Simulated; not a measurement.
# IrS2, PBE: a self-consistent calculation at fixed positions

Program: an electronic-structure code (development build), plane waves with its own PAW datasets. The system is an isolated atom, molecule or cluster in a periodic box.

## Input

Lengths are in Å, energies in eV and positions fractional. Keys for the starting density, mixing and convergence are left out.

```yaml
crystal:
  lattice:
    - [13.476667, 0.0, 0.0]
    - [0.0, 13.476667, 0.0]
    - [0.0, 0.0, 13.476667]
  atoms:
    - { symbol: Ir, position: [0.5, 0.5, 0.5], spin: 1 }
    - { symbol: S, position: [0.638628233, 0.5, 0.596170636] }
    - { symbol: S, position: [0.361371767, 0.5, 0.596170636] }
kpoints:
  mp_grid: { grid: [1, 1, 1], shift: [0.0, 0.0, 0.0] }
magnetization:
  spin_polarized: true
scf:
  occupations: { method: fermi_dirac }
hamiltonian:
  pseudopotentials: { kind: paw }
  xc: pbe
total_charge: -1
basis:
  ecutwfc: 420
```

## Result

- Free energy: -13738.6581 eV per cell, -4579.5527 eV per atom (its zero depends on the PAW datasets)
- Energy extrapolated to zero smearing: -13738.5742 eV per cell
- Valence electrons: 30
- k-points at the start of the run: 1
- Spin: collinear
- Total spin moment of the cell: about 1.9 μB

Electrons near each atom are the smooth valence density's integral over a sphere (radii in Å: Ir 1.40, S 1.32). The spheres may overlap, only waves up to 11 Å⁻¹ are summed, and the values aren't ionic charges. The spin moments are the program's own, from other spheres that don't overlap.

| Atom | Electrons | Spin moment, μB |
|---|---|---|
| Ir 1 | 15.70 | 0.78 |
| S 2 | 5.16 | 0.20 |
| S 3 | 5.16 | 0.20 |

Long-wave Fourier components of the smooth valence density, as its integral over the cell times exp(-iG·r), in electrons:

| h k l | d, Å | Re | Im |
|---|---|---|---|
| 0 0 1 | 13.477 | -26.7 | 6.88 |
| 0 1 0 | 13.477 | -28.8 | 0.00 |
| 1 0 0 | 13.477 | -24.5 | 0.00 |
| 0 1 1 | 9.529 | 25.6 | -6.55 |
| 0 1 -1 | 9.529 | 25.6 | 6.55 |
| 1 0 1 | 9.529 | 22.2 | -4.24 |
| 1 0 -1 | 9.529 | 22.2 | 4.24 |
| 1 1 0 | 9.529 | 23.5 | 0.00 |
| 1 -1 0 | 9.529 | 23.5 | 0.00 |
| 1 1 1 | 7.781 | -21.4 | 4.04 |
| 1 1 -1 | 7.781 | -21.4 | -4.04 |
| 1 -1 1 | 7.781 | -21.4 | 4.04 |
| 1 -1 -1 | 7.781 | -21.4 | -4.04 |
| 0 0 2 | 6.738 | 18.9 | -9.81 |

This state isn't known to be the ground state.
